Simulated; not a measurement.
# NCH, r2SCAN: a self-consistent calculation at fixed positions

Program: an electronic-structure code (development build), plane waves with its own PAW datasets. The system is an isolated atom, molecule or cluster in a periodic box.

## Input

Lengths are in Å, energies in eV and positions fractional. Keys for the starting density, mixing and convergence are left out.

```yaml
crystal:
  lattice:
    - [10.402368, 0.0, 0.0]
    - [0.0, 11.603216, 0.0]
    - [0.0, 0.0, 10.267688]
  atoms:
    - { symbol: "N", position: [0.522658818, 0.415710565, 0.487268557], spin: 1.0 }
    - { symbol: C, position: [0.540659647, 0.525591779, 0.496719564], spin: 1.0 }
    - { symbol: H, position: [0.459340353, 0.584289435, 0.512731443] }
kpoints:
  mp_grid: { grid: [1, 1, 1], shift: [0.0, 0.0, 0.0] }
magnetization:
  spin_polarized: true
scf:
  occupations: { method: fermi_dirac }
hamiltonian:
  pseudopotentials: { kind: paw }
  xc: r2scan
basis:
  ecutwfc: 500
```

## Result

- Free energy: -649.4743 eV per cell, -216.4914 eV per atom (its zero depends on the PAW datasets)
- Energy extrapolated to zero smearing: -649.4743 eV per cell
- Valence electrons: 10
- k-points at the start of the run: 1
- Spin: collinear, with every site's spin moment under 0.01 μB

Electrons near each atom are the smooth valence density's integral over a sphere (radii in Å: N 1.02, C 1.06, H 0.66). The spheres may overlap, only waves up to 11 Å⁻¹ are summed, and the values aren't ionic charges.

| Atom | Electrons |
|---|---|
| N 1 | 4.86 |
| C 2 | 4.31 |
| H 3 | 0.79 |

Long-wave Fourier components of the smooth valence density, as its integral over the cell times exp(-iG·r), in electrons:

| h k l | d, Å | Re | Im |
|---|---|---|---|
| 0 1 0 | 11.603 | -8.79 | -1.55 |
| 1 0 0 | 10.402 | -9.37 | 1.50 |
| 0 0 1 | 10.268 | -9.52 | -0.42 |
| 1 1 0 | 7.745 | 8.51 | 0.15 |
| 1 -1 0 | 7.745 | 7.94 | -2.84 |
| 0 1 1 | 7.689 | 8.16 | 1.84 |
| 0 1 -1 | 7.689 | 8.58 | 1.12 |
| 1 0 1 | 7.308 | 9.02 | -1.02 |
| 1 0 -1 | 7.308 | 8.85 | -1.81 |
| 1 1 1 | 6.183 | -7.99 | -0.50 |
| 1 1 -1 | 6.183 | -8.25 | 0.20 |
| 1 -1 1 | 6.183 | -7.85 | 2.38 |
| 1 -1 -1 | 6.183 | -7.29 | 3.02 |
| 0 2 0 | 5.802 | 5.78 | 2.27 |

This state isn't known to be the ground state.
